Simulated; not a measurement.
# MnGaCo2, a composed functional: a self-consistent calculation at fixed positions

Program: an electronic-structure code (development build), plane waves with its own PAW datasets. The cell is a known structure type with other elements put in, at an estimated volume. It was generated, and needn't be a real material.

## Input

Lengths are in Å, energies in eV and positions fractional. Keys for the starting density, mixing and convergence are left out.

```yaml
crystal:
  lattice:
    - [0.0, 2.926149, 2.926149]
    - [2.926149, 0.0, 2.926149]
    - [2.926149, 2.926149, 0.0]
  atoms:
    - { symbol: Mn, position: [0.5, 0.5, 0.5], spin: 4.5 }
    - { symbol: Ga, position: [0.0, 0.0, 0.0] }
    - { symbol: Co, position: [0.25, 0.25, 0.25], spin: 3.0 }
    - { symbol: Co, position: [0.75, 0.75, 0.75], spin: 3.0 }
kpoints:
  mp_grid: { grid: [5, 5, 5], shift: [0, 0, 0] }
magnetization:
  spin_polarized: true
scf:
  occupations: { method: fermi_dirac }
hamiltonian:
  pseudopotentials: { kind: paw }
  xc: { preset: r2scan0, exx: 0.05 }
basis:
  ecutwfc: 500
```

## Result

- Free energy: -17956.2172 eV per cell, -4489.0543 eV per atom (its zero depends on the PAW datasets)
- Energy extrapolated to zero smearing: -17956.1596 eV per cell
- Valence electrons: 62
- k-points at the start of the run: 10
- Spin: collinear
- Total spin moment of the cell: about 6.0 μB

Electrons near each atom are the smooth valence density's integral over a sphere (radii in Å: Mn 1.40, Ga 1.40, Co 1.39). The spheres may overlap, only waves up to 11 Å⁻¹ are summed, and the values aren't ionic charges. The spin moments are the program's own, from other spheres that don't overlap.

| Atom | Electrons | Spin moment, μB |
|---|---|---|
| Mn 1 | 14.75 | 3.44 |
| Ga 2 | 12.55 | -0.10 |
| Co 3 | 16.93 | 1.45 |
| Co 4 | 16.93 | 1.45 |

Long-wave Fourier components of the smooth valence density, as its integral over the cell times exp(-iG·r), in electrons:

| h k l | d, Å | Re | Im |
|---|---|---|---|
| 0 0 1 | 3.379 | -1.45 | 0.00 |
| 0 1 0 | 3.379 | -1.45 | 0.00 |
| 1 0 0 | 3.379 | -1.45 | 0.00 |
| 1 1 1 | 3.379 | -1.45 | 0.00 |
| 0 1 1 | 2.926 | -5.70 | 0.00 |
| 1 0 1 | 2.926 | -5.70 | 0.00 |
| 1 1 0 | 2.926 | -5.70 | 0.00 |
| 0 1 -1 | 2.069 | 34.5 | 0.00 |
| 1 0 -1 | 2.069 | 34.5 | 0.00 |
| 1 1 2 | 2.069 | 34.5 | 0.00 |
| 1 2 1 | 2.069 | 34.5 | 0.00 |
| 1 -1 0 | 2.069 | 34.5 | 0.00 |
| 2 1 1 | 2.069 | 34.5 | 0.00 |
| 1 1 -1 | 1.764 | -0.27 | 0.00 |

This state isn't known to be the ground state.
